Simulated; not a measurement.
# H4Se8Ga, r2SCAN: a self-consistent calculation at fixed positions

Program: an electronic-structure code (development build), plane waves with its own PAW datasets. The cell is a known structure type with other elements put in, then strained and with its atoms displaced. It was generated, and needn't be a real material.

## Input

Lengths are in Å, energies in eV and positions fractional. Keys for the starting density, mixing and convergence are left out.

```yaml
crystal:
  lattice:
    - [0.06423, 4.986339, 4.835536]
    - [4.836786, 0.129388, 4.770378]
    - [4.963398, 5.047791, 0.002777]
  atoms:
    - { symbol: H, position: [0.433148, 0.399997, 0.373179] }
    - { symbol: H, position: [0.802835, 0.375313, 0.393659] }
    - { symbol: H, position: [0.366957, 0.437058, 0.808998] }
    - { symbol: H, position: [0.38617, 0.804483, 0.377753] }
    - { symbol: Se, position: [0.626495, 0.653246, 0.653097] }
    - { symbol: Se, position: [0.112693, 0.647233, 0.583156] }
    - { symbol: Se, position: [0.632627, 0.638184, 0.081908] }
    - { symbol: Se, position: [0.702982, 0.072344, 0.600995] }
    - { symbol: Se, position: [0.125779, 0.138287, 0.107088] }
    - { symbol: Se, position: [0.610646, 0.086188, 0.170051] }
    - { symbol: Se, position: [0.141742, 0.147869, 0.555204] }
    - { symbol: Se, position: [0.134319, 0.573595, 0.135575] }
    - { symbol: Ga, position: [0.002457, 0.958858, 0.020355] }
kpoints:
  mp_grid: { grid: [3, 3, 3], shift: [0.5, 0.5, 0.0] }
magnetization:
  spin_polarized: false
scf:
  occupations: { method: fermi_dirac }
  lower_state_search: "off"
hamiltonian:
  pseudopotentials: { kind: paw }
  xc: r2scan
basis:
  ecutwfc: 500
```

## Result

- Free energy: -47667.7043 eV per cell, -3666.7465 eV per atom (its zero depends on the PAW datasets)
- Energy extrapolated to zero smearing: -47667.5512 eV per cell
- Valence electrons: 145
- k-points at the start of the run: 14
- Spin: not polarised

Electrons near each atom are the smooth valence density's integral over a sphere (radii in Å: H 0.66, Se 1.40, Ga 1.40). The spheres may overlap, only waves up to 11 Å⁻¹ are summed, and the values aren't ionic charges.

| Atom | Electrons |
|---|---|
| H 1 | 0.45 |
| H 2 | 0.46 |
| H 3 | 0.43 |
| H 4 | 0.45 |
| Se 5 | 14.61 |
| Se 6 | 14.61 |
| Se 7 | 14.58 |
| Se 8 | 14.63 |
| Se 9 | 14.91 |
| Se 10 | 14.93 |
| Se 11 | 14.71 |
| Se 12 | 15.02 |
| Ga 13 | 12.76 |

Long-wave Fourier components of the smooth valence density, as its integral over the cell times exp(-iG·r), in electrons:

| h k l | d, Å | Re | Im |
|---|---|---|---|
| 1 1 1 | 5.699 | 11.5 | -1.63 |
| 0 0 1 | 5.696 | 4.39 | -9.42 |
| 1 0 0 | 5.604 | 14.3 | 1.36 |
| 0 1 0 | 5.504 | 13.2 | 6.56 |
| 1 0 1 | 4.949 | -4.67 | -2.45 |
| 0 1 1 | 4.865 | -7.80 | -0.39 |
| 1 1 0 | 4.801 | -1.77 | 2.02 |
| 1 1 2 | 3.539 | 13.1 | -1.22 |
| 2 1 1 | 3.471 | 9.73 | -1.46 |
| 1 0 -1 | 3.440 | 10.4 | 1.96 |
| 0 1 -1 | 3.422 | 10.2 | 6.76 |
| 1 -1 0 | 3.404 | 13.9 | 13.4 |
| 1 2 1 | 3.395 | 12.4 | 5.95 |
| 2 1 2 | 3.012 | 10.5 | 3.52 |

This state isn't known to be the ground state.
